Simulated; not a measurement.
# CuN2, HSE06: a self-consistent calculation at fixed positions

Program: an electronic-structure code (development build), plane waves with its own PAW datasets. The cell is a known structure type with other elements put in, at an estimated volume. It was generated, and needn't be a real material.

## Input

Lengths are in Å, energies in eV and positions fractional. Keys for the starting density, mixing and convergence are left out.

```yaml
crystal:
  lattice:
    - [0.0, 2.365178, 2.365178]
    - [2.365178, 0.0, 2.365178]
    - [2.365178, 2.365178, 0.0]
  atoms:
    - { symbol: Cu, position: [0.0, 0.0, 0.0], spin: 1.0 }
    - { symbol: "N", position: [0.25, 0.25, 0.25] }
    - { symbol: "N", position: [0.75, 0.75, 0.75] }
kpoints:
  mp_grid: { grid: [4, 4, 4], shift: [0, 0, 0] }
magnetization:
  spin_polarized: true
scf:
  occupations: { method: fermi_dirac }
hamiltonian:
  pseudopotentials: { kind: paw }
  xc: hse06
basis:
  ecutwfc: 420
```

## Result

The hybrid ran on the mesh above. Its free energy and density were then corrected to a 7×7×7 mesh, by adding the change that a PBE run showed between the two meshes.

- Free energy: -7384.2878 eV per cell, -2461.4293 eV per atom (its zero depends on the PAW datasets)
- Valence electrons: 29
- Spin: collinear
- Total spin moment of the cell: about 0.0 μB

Electrons near each atom are the smooth valence density's integral over a sphere (radii in Å: Cu 1.40, N 1.02). The spheres may overlap, only waves up to 11 Å⁻¹ are summed, and the values aren't ionic charges. The spin moments are the program's own, from other spheres that don't overlap.

| Atom | Electrons | Spin moment, μB |
|---|---|---|
| Cu 1 | 19.62 | 0.00 |
| N 2 | 4.56 | -0.22 |
| N 3 | 4.56 | 0.22 |

Long-wave Fourier components of the smooth valence density, as its integral over the cell times exp(-iG·r), in electrons:

| h k l | d, Å | Re | Im |
|---|---|---|---|
| 0 1 0 | 2.731 | 13.8 | 0.00 |
| 1 0 0 | 2.731 | 13.8 | 0.00 |
| 0 0 1 | 2.731 | 13.8 | 0.00 |
| 1 1 1 | 2.731 | 13.8 | 0.00 |
| 0 1 1 | 2.365 | 7.70 | 0.00 |
| 1 0 1 | 2.365 | 7.70 | 0.00 |
| 1 1 0 | 2.365 | 7.70 | 0.00 |
| 1 -1 0 | 1.672 | 12.3 | 0.00 |
| 1 2 1 | 1.672 | 12.3 | 0.00 |
| 2 1 1 | 1.672 | 12.3 | 0.00 |
| 0 1 -1 | 1.672 | 12.3 | 0.00 |
| 1 0 -1 | 1.672 | 12.3 | 0.00 |
| 1 1 2 | 1.672 | 12.3 | 0.00 |
| 0 2 1 | 1.426 | 8.02 | 0.00 |

This state isn't known to be the ground state.
